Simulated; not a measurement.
# CuBr, PBE: a self-consistent calculation at fixed positions

Program: an electronic-structure code (development build), plane waves with its own PAW datasets. The cell is disordered. It was generated, and needn't be a real material.

## Input

Lengths are in Å, energies in eV and positions fractional. Keys for the starting density, mixing and convergence are left out.

```yaml
crystal:
  lattice:
    - [4.046172, 0.345182, 0.440447]
    - [0.405819, 4.131908, 2.492557]
    - [0.639809, -0.776387, 2.629402]
  atoms:
    - { symbol: Cu, position: [0.664448, 0.592541, 0.583792] }
    - { symbol: Br, position: [0.220805, 0.127203, 0.868348] }
kpoints:
  mp_grid: { grid: [5, 4, 7], shift: [0.0, 0.0, 0.5] }
magnetization:
  spin_polarized: false
scf:
  occupations: { method: fermi_dirac }
  lower_state_search: "off"
hamiltonian:
  pseudopotentials: { kind: paw }
  xc: pbe
basis:
  ecutwfc: 420
```

## Result

- Free energy: -9407.1310 eV per cell, -4703.5655 eV per atom (its zero depends on the PAW datasets)
- Energy extrapolated to zero smearing: -9407.1126 eV per cell
- Valence electrons: 26
- k-points at the start of the run: 71
- Spin: not polarised

Electrons near each atom are the smooth valence density's integral over a sphere (radii in Å: Cu 1.40, Br 1.40). The spheres may overlap, only waves up to 11 Å⁻¹ are summed, and the values aren't ionic charges.

| Atom | Electrons |
|---|---|
| Cu 1 | 17.95 |
| Br 2 | 5.90 |

Long-wave Fourier components of the smooth valence density, as the integral over the cell of the density times exp(-iG·r), in electrons:

| h k l | d, Å | Re | Im |
|---|---|---|---|
| 0 1 0 | 4.623 | -10.7 | 5.78 |
| 1 0 0 | 3.854 | -7.44 | 9.79 |
| 1 1 0 | 3.192 | -2.43 | -17.4 |
| 1 -1 0 | 2.773 | 14.6 | -7.44 |
| 0 0 1 | 2.620 | -10.3 | 8.43 |
| 1 1 1 | 2.529 | 7.63 | 9.34 |
| 0 1 1 | 2.525 | 7.89 | -11.9 |
| 1 0 1 | 2.491 | 1.72 | -14.2 |
| 0 2 0 | 2.311 | 5.01 | -13.1 |
| 1 2 0 | 2.119 | 6.10 | 9.58 |
| 0 1 -1 | 2.094 | 11.8 | -1.62 |
| 1 2 1 | 2.019 | -11.0 | -5.38 |
| 1 -1 1 | 1.963 | -5.64 | 9.56 |
| 0 2 1 | 1.955 | 1.81 | 10.7 |

This state isn't known to be the ground state.
